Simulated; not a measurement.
# LuO6RuBa2, r2SCAN: a self-consistent calculation at fixed positions

Program: an electronic-structure code (development build), plane waves with its own PAW datasets. The cell matches entry 1529602 of the Crystallography Open Database, at 1.008 times its volume per atom.

## Input

Lengths are in Å, energies in eV and positions fractional. Keys for the starting density, mixing and convergence are left out.

```yaml
crystal:
  lattice:
    - [0.0, 4.146753, 4.146753]
    - [4.146753, 0.0, 4.146753]
    - [4.146753, 4.146753, 0.0]
  atoms:
    - { symbol: Lu, position: [0.0, 0.0, 0.0] }
    - { symbol: O, position: [0.7369, 0.2631, 0.2631] }
    - { symbol: O, position: [0.2631, 0.7369, 0.2631] }
    - { symbol: O, position: [0.2631, 0.7369, 0.7369] }
    - { symbol: O, position: [0.7369, 0.2631, 0.7369] }
    - { symbol: O, position: [0.2631, 0.2631, 0.7369] }
    - { symbol: O, position: [0.7369, 0.7369, 0.2631] }
    - { symbol: Ru, position: [0.5, 0.5, 0.5] }
    - { symbol: Ba, position: [0.25, 0.25, 0.25] }
    - { symbol: Ba, position: [0.75, 0.75, 0.75] }
kpoints:
  mp_grid: { grid: [4, 4, 4], shift: [0.0, 0.0, 0.0] }
magnetization:
  spin_polarized: false
scf:
  occupations: { method: fermi_dirac, width: 0.086 }
  lower_state_search: "off"
hamiltonian:
  pseudopotentials: { kind: paw }
  xc: r2scan
basis:
  ecutwfc: 500
```

## Result

- Free energy: -35986.0210 eV per cell, -3598.6021 eV per atom (its zero depends on the PAW datasets)
- Energy extrapolated to zero smearing: -35985.9237 eV per cell
- Valence electrons: 97
- k-points at the start of the run: 8
- Spin: not polarised

Electrons near each atom are the smooth valence density's integral over a sphere (radii in Å: Lu 1.40, O 0.95, Ru 1.40, Ba 1.40). The spheres may overlap, only waves up to 11 Å⁻¹ are summed, and the values aren't ionic charges.

| Atom | Electrons |
|---|---|
| Lu 1 | 23.26 |
| O 2 | 5.72 |
| O 3 | 5.72 |
| O 4 | 5.72 |
| O 5 | 5.72 |
| O 6 | 5.72 |
| O 7 | 5.72 |
| Ru 8 | 15.81 |
| Ba 9 | 7.36 |
| Ba 10 | 7.36 |

Long-wave Fourier components of the smooth valence density, as its integral over the cell times exp(-iG·r), in electrons:

| h k l | d, Å | Re | Im |
|---|---|---|---|
| 0 0 1 | 4.788 | 5.69 | 0.00 |
| 0 1 0 | 4.788 | 5.69 | 0.00 |
| 1 0 0 | 4.788 | 5.69 | 0.00 |
| 1 1 1 | 4.788 | 5.69 | 0.00 |
| 0 1 1 | 4.147 | 31.6 | 0.00 |
| 1 0 1 | 4.147 | 31.6 | 0.00 |
| 1 1 0 | 4.147 | 31.6 | 0.00 |
| 1 2 1 | 2.932 | 24.0 | 0.00 |
| 2 1 1 | 2.932 | 24.0 | 0.00 |
| 0 1 -1 | 2.932 | 24.0 | 0.00 |
| 1 0 -1 | 2.932 | 24.0 | 0.00 |
| 1 1 2 | 2.932 | 24.0 | 0.00 |
| 1 -1 0 | 2.932 | 24.0 | 0.00 |
| 0 1 2 | 2.501 | 8.12 | 0.00 |

This state isn't known to be the ground state.
